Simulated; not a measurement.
# O4, a composed functional: a self-consistent calculation at fixed positions

Program: an electronic-structure code (development build), plane waves with its own PAW datasets. The cell is a known structure type with other elements put in, then strained and with its atoms displaced. It was generated, and needn't be a real material.

## Input

Lengths are in Å, energies in eV and positions fractional. Keys for the starting density, mixing and convergence are left out.

```yaml
crystal:
  lattice:
    - [1.521054, 1.029471, -0.00055]
    - [1.539742, -1.056861, 0.025007]
    - [-0.03841, 0.058827, -4.912054]
  atoms:
    - { symbol: O, position: [0.200071, 0.807757, 0.874956] }
    - { symbol: O, position: [0.294773, 0.674466, 0.376851] }
    - { symbol: O, position: [0.797864, 0.211197, 0.127396] }
    - { symbol: O, position: [0.709696, 0.295509, 0.631069] }
kpoints:
  mp_grid: { grid: [7, 7, 3], shift: [0, 0, 0] }
magnetization:
  spin_polarized: false
scf:
  occupations: { method: fermi_dirac }
hamiltonian:
  pseudopotentials: { kind: paw }
  xc:
    exchange: pbe
    correlation: pbe
    exx: { coeff: 0.367, omega: 0.262 }
basis:
  ecutwfc: 420
```

## Result

The hybrid ran on the mesh above. Its free energy and density were then corrected to a 10×10×4 mesh, by adding the change that a PBE run showed between the two meshes.

- Free energy: -2232.3175 eV per cell, -558.0794 eV per atom (its zero depends on the PAW datasets)
- Valence electrons: 24
- k-points at the start of the run: 74
- Spin: not polarised

Electrons near each atom are the smooth valence density's integral over a sphere (radii in Å: O 0.95). The spheres may overlap, only waves up to 11 Å⁻¹ are summed, and the values aren't ionic charges.

| Atom | Electrons |
|---|---|
| O 1 | 6.05 |
| O 2 | 5.99 |
| O 3 | 6.02 |
| O 4 | 6.02 |

Long-wave Fourier components of the smooth valence density, as its integral over the cell times exp(-iG·r), in electrons:

| h k l | d, Å | Re | Im |
|---|---|---|---|
| 0 0 1 | 4.910 | 0.05 | 0.12 |
| 0 0 2 | 2.455 | -0.30 | 0.01 |
| 0 1 0 | 1.738 | -0.34 | -0.25 |
| 1 0 0 | 1.710 | 0.21 | 0.02 |
| 0 1 -1 | 1.653 | 2.05 | -0.40 |
| 0 0 3 | 1.637 | 0.04 | -0.16 |
| 0 1 1 | 1.623 | 1.84 | 0.40 |
| 1 0 1 | 1.620 | 1.55 | 0.05 |
| 1 0 -1 | 1.609 | 1.64 | 0.02 |
| 1 1 0 | 1.530 | 7.16 | 0.09 |
| 1 1 -1 | 1.467 | -0.21 | -0.37 |
| 1 1 1 | 1.454 | 0.30 | -0.27 |
| 0 1 -2 | 1.438 | 6.35 | 0.31 |
| 1 0 2 | 1.410 | 6.26 | -0.22 |

This state isn't known to be the ground state.
